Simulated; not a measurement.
# BeSi, r2SCAN: a self-consistent calculation at fixed positions

Program: an electronic-structure code (development build), plane waves with its own PAW datasets. The cell is a known structure type with other elements put in, then strained and with its atoms displaced. It was generated, and needn't be a real material.

## Input

Lengths are in Å, energies in eV and positions fractional. Keys for the starting density, mixing and convergence are left out.

```yaml
crystal:
  lattice:
    - [2.902588, -0.004383, -0.022918]
    - [-0.004383, 2.935057, -0.028473]
    - [-0.022918, -0.028473, 2.940549]
  atoms:
    - { symbol: Be, position: [0.99731, 0.988136, 0.008773] }
    - { symbol: Si, position: [0.498169, 0.503033, 0.475027] }
kpoints:
  mp_grid: { grid: [6, 6, 6], shift: [0.5, 0.0, 0.0] }
magnetization:
  spin_polarized: false
scf:
  occupations: { method: fermi_dirac }
  lower_state_search: "off"
hamiltonian:
  pseudopotentials: { kind: paw }
  xc: r2scan
basis:
  ecutwfc: 500
```

## Result

- Free energy: -731.0926 eV per cell, -365.5463 eV per atom (its zero depends on the PAW datasets)
- Energy extrapolated to zero smearing: -731.0787 eV per cell
- Valence electrons: 6
- k-points at the start of the run: 108
- Spin: not polarised

Electrons near each atom are the smooth valence density's integral over a sphere (radii in Å: Be 1.31, Si 1.40). The spheres may overlap, only waves up to 11 Å⁻¹ are summed, and the values aren't ionic charges.

| Atom | Electrons |
|---|---|
| Be 1 | 1.88 |
| Si 2 | 3.30 |

Long-wave Fourier components of the smooth valence density, as its integral over the cell times exp(-iG·r), in electrons:

| h k l | d, Å | Re | Im |
|---|---|---|---|
| 0 0 1 | 2.940 | -0.46 | -0.20 |
| 0 1 0 | 2.935 | -0.47 | 0.07 |
| 1 0 0 | 2.902 | -0.46 | 0.00 |
| 0 1 -1 | 2.097 | 0.12 | 0.00 |
| 1 0 -1 | 2.082 | 0.08 | 0.00 |
| 1 -1 0 | 2.067 | 0.06 | 0.00 |
| 1 1 0 | 2.060 | 0.04 | 0.00 |
| 0 1 1 | 2.057 | 0.05 | 0.00 |
| 1 0 1 | 2.049 | 0.02 | 0.00 |
| 1 1 -1 | 1.707 | 0.08 | -0.04 |
| 1 -1 1 | 1.693 | 0.08 | 0.04 |
| 1 -1 -1 | 1.689 | 0.08 | -0.02 |
| 1 1 1 | 1.668 | 0.09 | 0.02 |
| 0 0 2 | 1.470 | -0.22 | -0.04 |

This state isn't known to be the ground state.
